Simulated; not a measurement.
# Br6As2In2, Hartree-Fock: a self-consistent calculation at fixed positions

Program: an electronic-structure code (development build), plane waves with its own PAW datasets. The cell is a known structure type with other elements put in, at an estimated volume. It was generated, and needn't be a real material.

## Input

Lengths are in Å, energies in eV and positions fractional. Keys for the starting density, mixing and convergence are left out.

```yaml
crystal:
  lattice:
    - [0.0, 7.062906, 0.0]
    - [3.088722, -3.531453, 5.360798]
    - [5.219432, 3.531453, -5.360798]
  atoms:
    - { symbol: Br, position: [0.2923, 0.2137, 0.6291] }
    - { symbol: Br, position: [0.7077, 0.7863, 0.3709] }
    - { symbol: As, position: [0.0, 0.0, 0.0] }
    - { symbol: In, position: [0.7662, 0.278, 0.7456] }
    - { symbol: In, position: [0.2338, 0.722, 0.2544] }
    - { symbol: As, position: [0.5, 0.5, 0.5] }
    - { symbol: Br, position: [0.2797, 0.2502, 0.1638] }
    - { symbol: Br, position: [0.1933, 0.7498, 0.8362] }
    - { symbol: Br, position: [0.7203, 0.7498, 0.8362] }
    - { symbol: Br, position: [0.8067, 0.2502, 0.1638] }
kpoints:
  mp_grid: { grid: [2, 2, 2], shift: [0, 0, 0] }
magnetization:
  spin_polarized: false
scf:
  occupations: { method: fermi_dirac }
hamiltonian:
  pseudopotentials: { kind: paw }
  xc: hf
basis:
  ecutwfc: 420
```

## Result

The hybrid ran on the mesh above. Its free energy and density were then corrected to a 3×3×3 mesh, by adding the change that a PBE run showed between the two meshes.

- Free energy: -37172.7843 eV per cell, -3717.2784 eV per atom (its zero depends on the PAW datasets)
- Valence electrons: 98
- k-points at the start of the run: 6
- Spin: not polarised

Electrons near each atom are the smooth valence density's integral over a sphere (radii in Å: Br 1.40, As 1.40, In 1.40). The spheres may overlap, only waves up to 11 Å⁻¹ are summed, and the values aren't ionic charges.

| Atom | Electrons |
|---|---|
| Br 1 | 6.32 |
| Br 2 | 6.32 |
| As 3 | 13.83 |
| In 4 | 11.13 |
| In 5 | 11.13 |
| As 6 | 14.08 |
| Br 7 | 6.24 |
| Br 8 | 6.24 |
| Br 9 | 6.24 |
| Br 10 | 6.24 |

Long-wave Fourier components of the smooth valence density, as its integral over the cell times exp(-iG·r), in electrons:

| h k l | d, Å | Re | Im |
|---|---|---|---|
| 0 0 1 | 7.199 | 3.21 | 0.00 |
| 0 1 0 | 5.953 | -1.47 | 0.00 |
| 1 0 0 | 5.898 | 0.87 | 0.00 |
| 1 -1 1 | 5.898 | 0.87 | 0.00 |
| 0 1 -1 | 5.361 | 14.2 | 0.00 |
| 1 0 1 | 5.337 | 14.5 | 0.00 |
| 1 -1 0 | 5.337 | 14.5 | 0.00 |
| 0 1 1 | 4.074 | 31.4 | 0.00 |
| 1 0 -1 | 4.050 | 37.9 | 0.00 |
| 1 -1 2 | 4.050 | 37.9 | 0.00 |
| 0 0 2 | 3.599 | -2.51 | 0.00 |
| 1 1 0 | 3.562 | 30.2 | 0.00 |
| 1 -2 1 | 3.562 | 30.2 | 0.00 |
| 0 1 -2 | 3.536 | 24.1 | 0.00 |

This state isn't known to be the ground state.
